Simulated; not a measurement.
# Si16Li8Ca8, r2SCAN: a self-consistent calculation at fixed positions

Program: an electronic-structure code (development build), plane waves with its own PAW datasets. The cell is strained, with displaced atoms. It was generated, and needn't be a real material.

## Input

Lengths are in Å, energies in eV and positions fractional. Keys for the starting density, mixing and convergence are left out.

```yaml
crystal:
  lattice:
    - [7.926016, 3.641799, 0.161318]
    - [-0.183701, 7.669371, -0.036875]
    - [0.2408, -0.051868, 10.805942]
  atoms:
    - { symbol: Si, position: [0.230984, 0.016492, 0.429104] }
    - { symbol: Si, position: [0.236312, 0.508788, 0.437802] }
    - { symbol: Si, position: [0.276748, 0.262272, 0.928742] }
    - { symbol: Si, position: [0.268939, 0.736879, 0.910029] }
    - { symbol: Si, position: [0.737012, 0.253239, 0.067846] }
    - { symbol: Si, position: [0.744689, 0.762893, 0.072849] }
    - { symbol: Si, position: [0.762734, 0.492592, 0.568121] }
    - { symbol: Si, position: [0.777369, 0.98384, 0.562374] }
    - { symbol: Li, position: [0.987964, 0.113653, 0.616779] }
    - { symbol: Li, position: [0.036985, 0.620447, 0.603025] }
    - { symbol: Li, position: [0.484876, 0.146095, 0.108434] }
    - { symbol: Li, position: [0.498819, 0.633882, 0.120475] }
    - { symbol: Li, position: [0.488483, 0.377403, 0.901209] }
    - { symbol: Li, position: [0.501685, 0.880956, 0.892121] }
    - { symbol: Li, position: [0.987587, 0.377431, 0.390418] }
    - { symbol: Li, position: [0.004472, 0.873957, 0.395436] }
    - { symbol: Si, position: [0.658748, 0.305738, 0.672732] }
    - { symbol: Si, position: [0.659907, 0.79152, 0.662166] }
    - { symbol: Si, position: [0.842147, 0.444724, 0.17158] }
    - { symbol: Si, position: [0.832576, 0.963687, 0.181521] }
    - { symbol: Si, position: [0.169687, 0.054445, 0.834107] }
    - { symbol: Si, position: [0.16366, 0.543975, 0.822003] }
    - { symbol: Si, position: [0.350184, 0.207303, 0.321839] }
    - { symbol: Si, position: [0.337625, 0.699692, 0.324229] }
    - { symbol: Ca, position: [0.152499, 0.046925, 0.146246] }
    - { symbol: Ca, position: [0.120217, 0.572771, 0.137286] }
    - { symbol: Ca, position: [0.374412, 0.170917, 0.60814] }
    - { symbol: Ca, position: [0.360249, 0.697283, 0.648405] }
    - { symbol: Ca, position: [0.634815, 0.30036, 0.347155] }
    - { symbol: Ca, position: [0.611125, 0.806913, 0.375479] }
    - { symbol: Ca, position: [0.867051, 0.424313, 0.88158] }
    - { symbol: Ca, position: [0.848407, 0.953232, 0.863352] }
kpoints:
  mp_grid: { grid: [3, 3, 2], shift: [0.0, 0.5, 0.5] }
magnetization:
  spin_polarized: false
scf:
  occupations: { method: fermi_dirac }
  lower_state_search: "off"
hamiltonian:
  pseudopotentials: { kind: paw }
  xc: r2scan
basis:
  ecutwfc: 500
```

## Result

- Free energy: -26451.9766 eV per cell, -826.6243 eV per atom (its zero depends on the PAW datasets)
- Energy extrapolated to zero smearing: -26451.8391 eV per cell
- Valence electrons: 168
- k-points at the start of the run: 9
- Spin: not polarised

Electrons near each atom are the smooth valence density's integral over a sphere (radii in Å: Si 1.40, Li 1.40, Ca 1.40). The spheres may overlap, only waves up to 11 Å⁻¹ are summed, and the values aren't ionic charges.

| Atom | Electrons |
|---|---|
| Si 1 | 3.37 |
| Si 2 | 3.40 |
| Si 3 | 3.41 |
| Si 4 | 3.44 |
| Si 5 | 3.44 |
| Si 6 | 3.34 |
| Si 7 | 3.43 |
| Si 8 | 3.33 |
| Li 9 | 2.76 |
| Li 10 | 2.81 |
| Li 11 | 2.80 |
| Li 12 | 2.72 |
| Li 13 | 2.85 |
| Li 14 | 2.68 |
| Li 15 | 2.72 |
| Li 16 | 2.80 |
| Si 17 | 3.33 |
| Si 18 | 3.42 |
| Si 19 | 3.36 |
| Si 20 | 3.38 |
| Si 21 | 3.32 |
| Si 22 | 3.46 |
| Si 23 | 3.38 |
| Si 24 | 3.39 |
| Ca 25 | 8.39 |
| Ca 26 | 8.41 |
| Ca 27 | 8.45 |
| Ca 28 | 8.46 |
| Ca 29 | 8.46 |
| Ca 30 | 8.45 |
| Ca 31 | 8.43 |
| Ca 32 | 8.39 |

Long-wave Fourier components of the smooth valence density, as the integral over the cell of the density times exp(-iG·r), in electrons:

| h k l | d, Å | Re | Im |
|---|---|---|---|
| 0 0 1 | 10.798 | -0.71 | -2.19 |
| 1 0 0 | 8.005 | -2.37 | -1.01 |
| 0 1 0 | 7.044 | 1.95 | -0.28 |
| 1 1 0 | 6.787 | 1.25 | -0.07 |
| 1 0 1 | 6.572 | 17.8 | 2.06 |
| 1 0 -1 | 6.298 | 17.8 | 1.68 |
| 0 1 -1 | 5.973 | -0.79 | -1.90 |
| 0 1 1 | 5.828 | -4.00 | -1.35 |
| 1 1 1 | 5.777 | 0.90 | 1.69 |
| 1 1 -1 | 5.716 | 1.67 | -0.42 |
| 0 0 2 | 5.399 | -1.78 | 0.44 |
| 1 0 2 | 4.571 | -15.3 | 0.16 |
| 1 -1 0 | 4.481 | -5.00 | -0.02 |
| 1 0 -2 | 4.387 | 16.1 | 2.21 |

This state isn't known to be the ground state.
